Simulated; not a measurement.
# W3Mo, PBE: a self-consistent calculation at fixed positions

Program: an electronic-structure code (development build), plane waves with its own PAW datasets. The cell is a crystal's, with a point defect. It was generated, and needn't be a real material.

## Input

Lengths are in Å, energies in eV and positions fractional. Keys for the starting density, mixing and convergence are left out.

```yaml
crystal:
  lattice:
    - [7.213444, 0.001066, -1.8e-05]
    - [0.0011, 7.444321, 0.001814]
    - [-1.0e-05, 0.000925, 3.798332]
  atoms:
    - { symbol: W, position: [0.219282, 0.039852, 0.066146], spin: 1, spin_axis: [0.0, 0.00024, 1.0] }
    - { symbol: W, position: [0.225743, 0.545947, 0.92305], spin: -1, spin_axis: [0.0, 0.00024, 1.0] }
    - { symbol: W, position: [0.758574, 0.98194, 0.978512], spin: 1, spin_axis: [0.0, 0.00024, 1.0] }
    - { symbol: Mo, position: [0.751776, 0.432354, 0.046995], spin: -2, spin_axis: [0.0, 0.00024, 1.0] }
kpoints:
  mp_grid: { grid: [3, 3, 5], shift: [0.0, 0.0, 0.5] }
magnetization:
  noncollinear: true
  spin_orbit: false
scf:
  occupations: { method: fermi_dirac }
hamiltonian:
  pseudopotentials: { kind: paw }
  xc: pbe
basis:
  ecutwfc: 420
```

## Result

- Free energy: -36086.5727 eV per cell, -9021.6432 eV per atom (its zero depends on the PAW datasets)
- Energy extrapolated to zero smearing: -36086.4983 eV per cell
- Valence electrons: 56
- k-points at the start of the run: 23
- Spin: spinor wavefunctions
- Total spin moment of the cell: about (0.0, 0.0, -0.3) μB

Electrons near each atom are the smooth valence density's integral over a sphere (radii in Å: W 1.40, Mo 1.40). The spheres may overlap, only waves up to 11 Å⁻¹ are summed, and the values aren't ionic charges. The spin moments are the program's own, under a smooth weight round each atom that overlaps its neighbours', so an atom can show some of a neighbour's spin and they needn't add up to the total.

| Atom | Electrons | Spin moment (x, y, z), μB |
|---|---|---|
| W 1 | 11.79 | 0.00, 0.00, -2.41 |
| W 2 | 11.80 | 0.00, 0.00, 2.48 |
| W 3 | 11.81 | 0.00, 0.00, 2.39 |
| Mo 4 | 12.05 | 0.00, 0.00, -2.86 |

Long-wave Fourier components of the smooth valence density, as its integral over the cell times exp(-iG·r), in electrons:

| h k l | d, Å | Re | Im |
|---|---|---|---|
| 0 1 0 | 7.444 | 1.09 | -3.32 |
| 1 0 0 | 7.213 | 5.09 | 0.44 |
| 1 1 0 | 5.181 | 4.78 | 0.68 |
| 1 -1 0 | 5.180 | -2.90 | 0.74 |
| 0 0 1 | 3.798 | 34.3 | -0.96 |
| 0 2 0 | 3.722 | 29.9 | -0.20 |
| 2 0 0 | 3.607 | -33.7 | -4.69 |
| 0 1 1 | 3.384 | -2.12 | -5.82 |
| 0 1 -1 | 3.383 | 3.93 | 1.17 |
| 1 0 -1 | 3.361 | 1.23 | 1.81 |
| 1 0 1 | 3.361 | 5.06 | 1.75 |
| 1 2 0 | 3.308 | -13.1 | -1.45 |
| 1 -2 0 | 3.307 | 19.0 | 1.01 |
| 2 1 0 | 3.246 | -0.19 | 2.30 |

This state isn't known to be the ground state.
